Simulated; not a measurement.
# Cr2O2Cl2, r2SCAN +U: a self-consistent calculation at fixed positions

Program: an electronic-structure code (development build), plane waves with its own PAW datasets. The cell is a known structure type with other elements put in, at an estimated volume. It was generated, and needn't be a real material.

## Input

Lengths are in Å, energies in eV and positions fractional. Keys for the starting density, mixing and convergence are left out.

```yaml
crystal:
  lattice:
    - [3.5674212, 0.0, 0.0]
    - [0.0, 3.19414157, 0.0]
    - [0.0, 0.0, 7.96172904]
  atoms:
    - { symbol: Cr, position: [0.25, 0.25, 0.104], spin: 3.0 }
    - { symbol: Cr, position: [0.75, 0.75, 0.896], spin: 3.0 }
    - { symbol: O, position: [0.25, 0.75, 0.963], spin: 0.0 }
    - { symbol: O, position: [0.75, 0.25, 0.037], spin: 0.0 }
    - { symbol: Cl, position: [0.25, 0.75, 0.328], spin: 0.0 }
    - { symbol: Cl, position: [0.75, 0.25, 0.672], spin: 0.0 }
kpoints:
  mp_grid: { grid: [5, 6, 3], shift: [0.5, 0.0, 0.0] }
magnetization:
  spin_polarized: true
scf:
  occupations: { method: fermi_dirac, width: 0.0621 }
hamiltonian:
  pseudopotentials: { kind: paw }
  xc: r2scan
  hubbard:
    projectors: all-electron-ortho-atomic
    sites: [{ species: Cr, l: d, u: 3.64, j: 0.93 }]
basis:
  ecutwfc: 500
```

## Result

- Free energy: -10073.2623 eV per cell, -1678.8770 eV per atom (its zero depends on the PAW datasets)
- Energy extrapolated to zero smearing: -10073.2623 eV per cell
- Valence electrons: 54
- k-points at the start of the run: 24
- Spin: collinear
- Total spin moment of the cell: about 6.0 μB

Electrons near each atom are the smooth valence density's integral over a sphere (radii in Å: Cr 1.40, O 0.95, Cl 1.28). The spheres may overlap, only waves up to 11 Å⁻¹ are summed, and the values aren't ionic charges. The spin moments are the program's own, from other spheres that don't overlap.

| Atom | Electrons | Spin moment, μB |
|---|---|---|
| Cr 1 | 14.27 | 2.29 |
| Cr 2 | 14.27 | 2.29 |
| O 3 | 5.96 | 0.06 |
| O 4 | 5.96 | 0.06 |
| Cl 5 | 6.27 | 0.02 |
| Cl 6 | 6.27 | 0.02 |

Long-wave Fourier components of the smooth valence density, as its integral over the cell times exp(-iG·r), in electrons:

| h k l | d, Å | Re | Im |
|---|---|---|---|
| 0 0 1 | 7.962 | 25.7 | 0.00 |
| 0 0 2 | 3.981 | 9.39 | 0.00 |
| 1 0 1 | 3.256 | -16.5 | 0.00 |
| 1 0 -1 | 3.256 | 16.5 | 0.00 |
| 0 1 1 | 2.965 | -7.07 | 0.00 |
| 0 1 -1 | 2.965 | 7.07 | 0.00 |
| 1 0 2 | 2.657 | -8.10 | 0.00 |
| 1 0 -2 | 2.657 | 8.10 | 0.00 |
| 0 0 3 | 2.654 | 5.70 | 0.00 |
| 0 1 2 | 2.491 | -23.4 | 0.00 |
| 0 1 -2 | 2.491 | 23.4 | 0.00 |
| 1 1 0 | 2.380 | -3.51 | 0.00 |
| 1 -1 0 | 2.380 | 3.51 | 0.00 |
| 1 1 1 | 2.280 | -6.81 | 0.00 |

This state isn't known to be the ground state.
